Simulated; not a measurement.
# Fe2Cu2F8, r2SCAN: a self-consistent calculation at fixed positions

Program: an electronic-structure code (development build), plane waves with its own PAW datasets. The cell is a known structure type with other elements put in, at an estimated volume. It was generated, and needn't be a real material.

## Input

Lengths are in Å, energies in eV and positions fractional. Keys for the starting density, mixing and convergence are left out.

```yaml
crystal:
  lattice:
    - [0.0, 5.03365368, 0.0]
    - [5.03365368, 0.0, 0.0]
    - [2.51682734, 2.51682734, -4.87493505]
  atoms:
    - { symbol: Fe, position: [0.25, 0.25, 0.5] }
    - { symbol: Fe, position: [0.75, 0.75, 0.5] }
    - { symbol: Cu, position: [0.5, 0.0, 0.0] }
    - { symbol: Cu, position: [0.0, 0.5, 0.0] }
    - { symbol: F, position: [0.8101, 0.3101, 0.746] }
    - { symbol: F, position: [0.3101, 0.4439, 0.746] }
    - { symbol: F, position: [0.4439, 0.9439, 0.746] }
    - { symbol: F, position: [0.9439, 0.8101, 0.746] }
    - { symbol: F, position: [0.6899, 0.5561, 0.254] }
    - { symbol: F, position: [0.1899, 0.6899, 0.254] }
    - { symbol: F, position: [0.0561, 0.1899, 0.254] }
    - { symbol: F, position: [0.5561, 0.0561, 0.254] }
kpoints:
  mp_grid: { grid: [4, 4, 4], shift: [0.0, 0.0, 0.5] }
magnetization:
  spin_polarized: false
scf:
  occupations: { method: gaussian, width: 0.0216 }
  lower_state_search: "off"
hamiltonian:
  pseudopotentials: { kind: paw }
  xc: r2scan
basis:
  ecutwfc: 500
```

## Result

- Free energy: -28705.0819 eV per cell, -2392.0902 eV per atom (its zero depends on the PAW datasets)
- Energy extrapolated to zero smearing: -28705.0804 eV per cell
- Valence electrons: 126
- k-points at the start of the run: 11
- Spin: not polarised

Electrons near each atom are the smooth valence density's integral over a sphere (radii in Å: Fe 1.40, Cu 1.40, F 0.96). The spheres may overlap, only waves up to 11 Å⁻¹ are summed, and the values aren't ionic charges.

| Atom | Electrons |
|---|---|
| Fe 1 | 15.09 |
| Fe 2 | 15.09 |
| Cu 3 | 19.97 |
| Cu 4 | 19.97 |
| F 5 | 6.77 |
| F 6 | 6.77 |
| F 7 | 6.77 |
| F 8 | 6.77 |
| F 9 | 6.77 |
| F 10 | 6.77 |
| F 11 | 6.77 |
| F 12 | 6.77 |

Long-wave Fourier components of the smooth valence density, as its integral over the cell times exp(-iG·r), in electrons:

| h k l | d, Å | Re | Im |
|---|---|---|---|
| 0 0 1 | 4.875 | 4.98 | 0.00 |
| 1 1 1 | 3.559 | -14.2 | 0.00 |
| 1 -1 0 | 3.559 | -14.2 | 0.00 |
| 1 1 0 | 2.875 | -50.3 | 0.00 |
| 1 1 2 | 2.875 | -50.3 | 0.00 |
| 1 -1 1 | 2.875 | -50.3 | 0.00 |
| 1 -1 -1 | 2.875 | -50.3 | 0.00 |
| 0 2 1 | 2.517 | 20.8 | 0.00 |
| 2 0 1 | 2.517 | 20.8 | 0.00 |
| 0 0 2 | 2.438 | 7.82 | 0.00 |
| 0 2 0 | 2.236 | 6.54 | 0.00 |
| 2 0 0 | 2.236 | 6.54 | 0.00 |
| 0 2 2 | 2.236 | 6.54 | 0.00 |
| 2 0 2 | 2.236 | 6.54 | 0.00 |

This state isn't known to be the ground state.
